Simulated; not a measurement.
# Nb2P2S2, RPBE: a self-consistent calculation at fixed positions

Program: an electronic-structure code (development build), plane waves with its own PAW datasets. The cell is strained, with displaced atoms. It was generated, and needn't be a real material.

## Input

Lengths are in Å, energies in eV and positions fractional. Keys for the starting density, mixing and convergence are left out.

```yaml
crystal:
  lattice:
    - [-0.110391, -0.161771, 4.599431]
    - [3.462359, -0.044911, -0.080323]
    - [1.70878, 5.680801, -2.543247]
  atoms:
    - { symbol: Nb, position: [0.5497, 0.905709, 0.197417], spin: 1, spin_axis: [-0.30559, -0.72863, -0.61295] }
    - { symbol: Nb, position: [0.36866, 0.125408, 0.724534], spin: 1, spin_axis: [-0.52463, 0.08367, -0.84721] }
    - { symbol: P, position: [0.201096, 0.51621, 0.968524] }
    - { symbol: P, position: [0.770611, 0.462718, 0.013965] }
    - { symbol: S, position: [0.214726, 0.781524, 0.400217] }
    - { symbol: S, position: [0.821076, 0.21823, 0.558152] }
kpoints:
  mp_grid: { grid: [4, 5, 3], shift: [0.5, 0.0, 0.0] }
magnetization:
  noncollinear: true
  spin_orbit: false
scf:
  occupations: { method: fermi_dirac, width: 0.0417 }
hamiltonian:
  pseudopotentials: { kind: paw }
  xc: rpbe
basis:
  ecutwfc: 420
```

## Result

- Free energy: -12449.8145 eV per cell, -2074.9691 eV per atom (its zero depends on the PAW datasets)
- Energy extrapolated to zero smearing: -12449.8071 eV per cell
- Valence electrons: 48
- k-points at the start of the run: 30
- Spin: spinor wavefunctions, with every site's spin moment under 0.01 μB

Electrons near each atom are the smooth valence density's integral over a sphere (radii in Å: Nb 1.40, P 1.39, S 1.32). The spheres may overlap, only waves up to 11 Å⁻¹ are summed, and the values aren't ionic charges.

| Atom | Electrons |
|---|---|
| Nb 1 | 11.86 |
| Nb 2 | 11.72 |
| P 3 | 5.28 |
| P 4 | 5.12 |
| S 5 | 5.59 |
| S 6 | 5.59 |

Long-wave Fourier components of the smooth valence density, as its integral over the cell times exp(-iG·r), in electrons:

| h k l | d, Å | Re | Im |
|---|---|---|---|
| 0 0 1 | 5.610 | 0.88 | -0.25 |
| 1 0 -1 | 4.357 | -9.65 | -0.47 |
| 1 0 0 | 4.142 | -11.0 | -4.05 |
| 0 1 0 | 3.333 | 8.59 | -1.42 |
| 0 1 1 | 3.278 | 7.90 | 1.22 |
| 1 0 -2 | 3.007 | 6.42 | -1.13 |
| 1 -1 -1 | 2.828 | -8.52 | -2.55 |
| 0 0 2 | 2.805 | -5.42 | -4.88 |
| 1 0 1 | 2.801 | 2.50 | 2.86 |
| 1 1 0 | 2.699 | -7.58 | -2.42 |
| 0 1 -1 | 2.577 | -10.6 | 2.45 |
| 1 -1 -2 | 2.547 | -1.91 | 1.06 |
| 1 -1 0 | 2.505 | -7.06 | -0.81 |
| 0 1 2 | 2.503 | -11.0 | -3.71 |

This state isn't known to be the ground state.
